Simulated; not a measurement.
# Rh2Pb4, PBE: a self-consistent calculation at fixed positions

Program: an electronic-structure code (development build), plane waves with its own PAW datasets. The cell is a known structure type with other elements put in, then strained and with its atoms displaced. It was generated, and needn't be a real material.

## Input

Lengths are in Å, energies in eV and positions fractional. Keys for the starting density, mixing and convergence are left out.

```yaml
crystal:
  lattice:
    - [-3.400394, 3.403503, 2.847557]
    - [3.483784, -3.395607, 2.936241]
    - [3.413922, 3.409136, -2.838282]
  atoms:
    - { symbol: Rh, position: [0.230323, 0.199511, 0.981705] }
    - { symbol: Rh, position: [0.663291, 0.657921, 0.019046] }
    - { symbol: Pb, position: [0.674444, 0.139305, 0.852312] }
    - { symbol: Pb, position: [0.160169, 0.292857, 0.499193] }
    - { symbol: Pb, position: [0.274239, 0.818748, 0.140325] }
    - { symbol: Pb, position: [0.788387, 0.671283, 0.557894] }
kpoints:
  mp_grid: { grid: [4, 4, 4], shift: [0.5, 0.5, 0.0] }
magnetization:
  spin_polarized: false
scf:
  occupations: { method: fermi_dirac }
  lower_state_search: "off"
hamiltonian:
  pseudopotentials: { kind: paw }
  xc: pbe
basis:
  ecutwfc: 420
```

## Result

- Free energy: -60430.6041 eV per cell, -10071.7674 eV per atom (its zero depends on the PAW datasets)
- Energy extrapolated to zero smearing: -60430.5396 eV per cell
- Valence electrons: 90
- k-points at the start of the run: 32
- Spin: not polarised

Electrons near each atom are the smooth valence density's integral over a sphere (radii in Å: Rh 1.40, Pb 1.40). The spheres may overlap, only waves up to 11 Å⁻¹ are summed, and the values aren't ionic charges.

| Atom | Electrons |
|---|---|
| Rh 1 | 16.41 |
| Rh 2 | 16.31 |
| Pb 3 | 12.07 |
| Pb 4 | 12.08 |
| Pb 5 | 12.10 |
| Pb 6 | 12.13 |

Long-wave Fourier components of the smooth valence density, as its integral over the cell times exp(-iG·r), in electrons:

| h k l | d, Å | Re | Im |
|---|---|---|---|
| 0 0 1 | 4.856 | 20.6 | 3.98 |
| 1 -1 0 | 4.837 | 22.4 | -3.06 |
| 0 1 0 | 4.494 | 0.05 | -0.96 |
| 1 0 0 | 4.414 | -3.71 | -1.59 |
| 0 1 -1 | 4.403 | -2.35 | -0.53 |
| 1 0 -1 | 4.369 | -1.25 | -2.80 |
| 1 -1 -1 | 3.448 | 2.69 | -5.86 |
| 1 -1 1 | 3.406 | 0.71 | -2.19 |
| 1 1 -1 | 2.891 | 13.3 | -3.21 |
| 0 1 1 | 2.750 | 15.8 | 1.82 |
| 1 -2 0 | 2.740 | -23.0 | 2.34 |
| 1 0 1 | 2.721 | -21.5 | -2.80 |
| 1 -2 1 | 2.709 | 11.1 | -1.49 |
| 1 0 -2 | 2.689 | 5.59 | -1.05 |

This state isn't known to be the ground state.
